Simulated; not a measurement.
# Mn2Se2, PBE +U: a self-consistent calculation at fixed positions

Program: an electronic-structure code (development build), plane waves with its own PAW datasets. The cell is a known structure type with other elements put in, at an estimated volume. It was generated, and needn't be a real material.

## Input

Lengths are in Å, energies in eV and positions fractional. Keys for the starting density, mixing and convergence are left out.

```yaml
crystal:
  lattice:
    - [5.42328076, 2.71164038, 2.71164038]
    - [2.71164038, 5.42328076, 2.71164038]
    - [2.71164038, 2.71164038, 5.42328076]
  atoms:
    - { symbol: Mn, position: [0.0, 0.0, 0.0], spin: 5.0 }
    - { symbol: Mn, position: [0.5, 0.5, 0.5], spin: -5.0 }
    - { symbol: Se, position: [0.25, 0.25, 0.25] }
    - { symbol: Se, position: [0.75, 0.75, 0.75] }
kpoints:
  mp_grid: { grid: [6, 6, 6], shift: [0.0, 0.0, 0.0] }
magnetization:
  spin_polarized: true
scf:
  occupations: { method: fermi_dirac, width: 0.0281 }
hamiltonian:
  pseudopotentials: { kind: paw }
  xc: pbe
  hubbard:
    projectors: all-electron-ortho-atomic
    sites: [{ species: Mn, l: d, u_eff: 6.17 }]
basis:
  ecutwfc: 420
```

## Result

- Free energy: -18735.1142 eV per cell, -4683.7786 eV per atom (its zero depends on the PAW datasets)
- Energy extrapolated to zero smearing: -18735.1142 eV per cell
- Valence electrons: 62
- k-points at the start of the run: 32
- Spin: collinear
- Total spin moment of the cell: about 0.0 μB

Electrons near each atom are the smooth valence density's integral over a sphere (radii in Å: Mn 1.40, Se 1.40). The spheres may overlap, only waves up to 11 Å⁻¹ are summed, and the values aren't ionic charges. The spin moments are the program's own, from other spheres that don't overlap.

| Atom | Electrons | Spin moment, μB |
|---|---|---|
| Mn 1 | 13.86 | 4.55 |
| Mn 2 | 13.86 | -4.55 |
| Se 3 | 15.23 | 0.00 |
| Se 4 | 15.23 | 0.00 |

Long-wave Fourier components of the smooth valence density, as its integral over the cell times exp(-iG·r), in electrons:

| h k l | d, Å | Re | Im |
|---|---|---|---|
| 0 1 1 | 3.131 | -1.47 | 0.00 |
| 1 0 1 | 3.131 | -1.47 | 0.00 |
| 1 1 0 | 3.131 | -1.47 | 0.00 |
| 2 2 2 | 3.131 | -1.47 | 0.00 |
| 1 1 2 | 2.712 | 39.6 | 0.00 |
| 1 2 1 | 2.712 | 39.6 | 0.00 |
| 2 1 1 | 2.712 | 39.6 | 0.00 |
| 1 0 -1 | 1.917 | 29.3 | 0.00 |
| 1 -1 0 | 1.917 | 29.3 | 0.00 |
| 2 3 3 | 1.917 | 29.3 | 0.00 |
| 3 3 2 | 1.917 | 29.3 | 0.00 |
| 0 1 -1 | 1.917 | 29.3 | 0.00 |
| 3 2 3 | 1.917 | 29.3 | 0.00 |
| 0 0 2 | 1.635 | -0.36 | 0.00 |

This state isn't known to be the ground state.
